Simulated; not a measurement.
# O2Na5MnSe, a composed functional: a self-consistent calculation at fixed positions

Program: an electronic-structure code (development build), plane waves with its own PAW datasets. The cell is a known structure type with other elements put in, at an estimated volume. It was generated, and needn't be a real material.

## Input

Lengths are in Å, energies in eV and positions fractional. Keys for the starting density, mixing and convergence are left out.

```yaml
crystal:
  lattice:
    - [4.67179204, 0.0, 0.0]
    - [0.0, 4.67179204, 0.0]
    - [0.0, 0.0, 8.41117743]
  atoms:
    - { symbol: O, position: [0.0, 0.0, 0.2198] }
    - { symbol: O, position: [0.0, 0.0, 0.7802] }
    - { symbol: Na, position: [0.5, 0.0, 0.2622] }
    - { symbol: Na, position: [0.0, 0.5, 0.2622] }
    - { symbol: Na, position: [0.5, 0.0, 0.7378] }
    - { symbol: Na, position: [0.0, 0.5, 0.7378] }
    - { symbol: Mn, position: [0.0, 0.0, 0.0] }
    - { symbol: Na, position: [0.0, 0.0, 0.5] }
    - { symbol: Se, position: [0.5, 0.5, 0.5] }
kpoints:
  mp_grid: { grid: [4, 4, 2], shift: [0.5, 0.5, 0.5] }
magnetization:
  spin_polarized: false
scf:
  occupations: { method: cold, width: 0.1177 }
  lower_state_search: "off"
hamiltonian:
  pseudopotentials: { kind: paw }
  xc: { exchange: r2scan, correlation: pbe }
basis:
  ecutwfc: 500
```

## Result

- Free energy: -17965.2291 eV per cell, -1996.1366 eV per atom (its zero depends on the PAW datasets)
- Energy extrapolated to zero smearing: -17965.2389 eV per cell
- Valence electrons: 88
- k-points at the start of the run: 3
- Spin: not polarised

Electrons near each atom are the smooth valence density's integral over a sphere (radii in Å: O 0.95, Na 1.40, Mn 1.40, Se 1.40). The spheres may overlap, only waves up to 11 Å⁻¹ are summed, and the values aren't ionic charges.

| Atom | Electrons |
|---|---|
| O 1 | 5.68 |
| O 2 | 5.68 |
| Na 3 | 8.32 |
| Na 4 | 8.32 |
| Na 5 | 8.32 |
| Na 6 | 8.32 |
| Mn 7 | 14.81 |
| Na 8 | 8.30 |
| Se 9 | 15.07 |

Long-wave Fourier components of the smooth valence density, as its integral over the cell times exp(-iG·r), in electrons:

| h k l | d, Å | Re | Im |
|---|---|---|---|
| 0 0 1 | 8.411 | -9.79 | 0.00 |
| 0 1 0 | 4.672 | 17.6 | 0.00 |
| 1 0 0 | 4.672 | 17.6 | 0.00 |
| 0 0 2 | 4.206 | -6.41 | 0.00 |
| 0 1 1 | 4.084 | 19.6 | 0.00 |
| 0 1 -1 | 4.084 | 19.6 | 0.00 |
| 1 0 1 | 4.084 | 19.6 | 0.00 |
| 1 0 -1 | 4.084 | 19.6 | 0.00 |
| 1 1 0 | 3.304 | 11.4 | 0.00 |
| 1 -1 0 | 3.304 | 11.4 | 0.00 |
| 0 1 2 | 3.126 | -2.65 | 0.00 |
| 0 1 -2 | 3.126 | -2.65 | 0.00 |
| 1 0 2 | 3.126 | -2.65 | 0.00 |
| 1 0 -2 | 3.126 | -2.65 | 0.00 |

This state isn't known to be the ground state.
